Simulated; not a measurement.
# P4Cu2Y2, r2SCANh: a self-consistent calculation at fixed positions

Program: an electronic-structure code (development build), plane waves with its own PAW datasets. The cell matches entry 1531280 of the Crystallography Open Database, at 0.995 times its volume per atom.

## Input

Lengths are in Å, energies in eV and positions fractional. Keys for the starting density, mixing and convergence are left out.

```yaml
crystal:
  lattice:
    - [2.639845, 2.668344, 0.0]
    - [2.639845, -2.668344, 0.0]
    - [0.0, 0.0, -9.674861]
  atoms:
    - { symbol: P, position: [0.25, 0.25, 0.0] }
    - { symbol: P, position: [0.75, 0.75, 0.0] }
    - { symbol: Cu, position: [0.25, 0.25, 0.5] }
    - { symbol: Cu, position: [0.75, 0.75, 0.5] }
    - { symbol: "Y", position: [0.25, 0.75, 0.76584] }
    - { symbol: "Y", position: [0.75, 0.25, 0.23416] }
    - { symbol: P, position: [0.25, 0.75, 0.3414] }
    - { symbol: P, position: [0.75, 0.25, 0.6586] }
kpoints:
  mp_grid: { grid: [4, 4, 1], shift: [0, 0, 0] }
magnetization:
  spin_polarized: false
scf:
  occupations: { method: gaussian, width: 0.0757 }
hamiltonian:
  pseudopotentials: { kind: paw }
  xc: r2scanh
basis:
  ecutwfc: 500
```

## Result

The hybrid ran on the mesh above. Its free energy and density were then corrected to a 5×5×2 mesh, by adding the change that an r2SCAN run showed between the two meshes.

- Free energy: -24023.8965 eV per cell, -3002.9871 eV per atom (its zero depends on the PAW datasets)
- Valence electrons: 80
- k-points at the start of the run: 7
- Spin: not polarised

Electrons near each atom are the smooth valence density's integral over a sphere (radii in Å: P 1.39, Cu 1.40, Y 1.40). The spheres may overlap, only waves up to 11 Å⁻¹ are summed, and the values aren't ionic charges.

| Atom | Electrons |
|---|---|
| P 1 | 4.49 |
| P 2 | 4.49 |
| Cu 3 | 18.88 |
| Cu 4 | 18.88 |
| Y 5 | 8.95 |
| Y 6 | 8.95 |
| P 7 | 4.77 |
| P 8 | 4.77 |

Long-wave Fourier components of the smooth valence density, as its integral over the cell times exp(-iG·r), in electrons:

| h k l | d, Å | Re | Im |
|---|---|---|---|
| 0 0 1 | 9.675 | -30.8 | 0.00 |
| 0 0 2 | 4.837 | 22.4 | 0.00 |
| 0 1 1 | 3.499 | -8.10 | 0.00 |
| 0 1 -1 | 3.499 | 8.10 | 0.00 |
| 1 0 1 | 3.499 | 8.10 | 0.00 |
| 1 0 -1 | 3.499 | -8.10 | 0.00 |
| 0 0 3 | 3.225 | -25.4 | 0.00 |
| 0 1 2 | 2.965 | -5.25 | 0.00 |
| 0 1 -2 | 2.965 | 5.25 | 0.00 |
| 1 0 2 | 2.965 | 5.25 | 0.00 |
| 1 0 -2 | 2.965 | -5.25 | 0.00 |
| 1 -1 0 | 2.668 | 18.6 | 0.00 |
| 1 1 0 | 2.640 | -18.6 | 0.00 |
| 1 -1 1 | 2.572 | -24.3 | 0.00 |

This state isn't known to be the ground state.
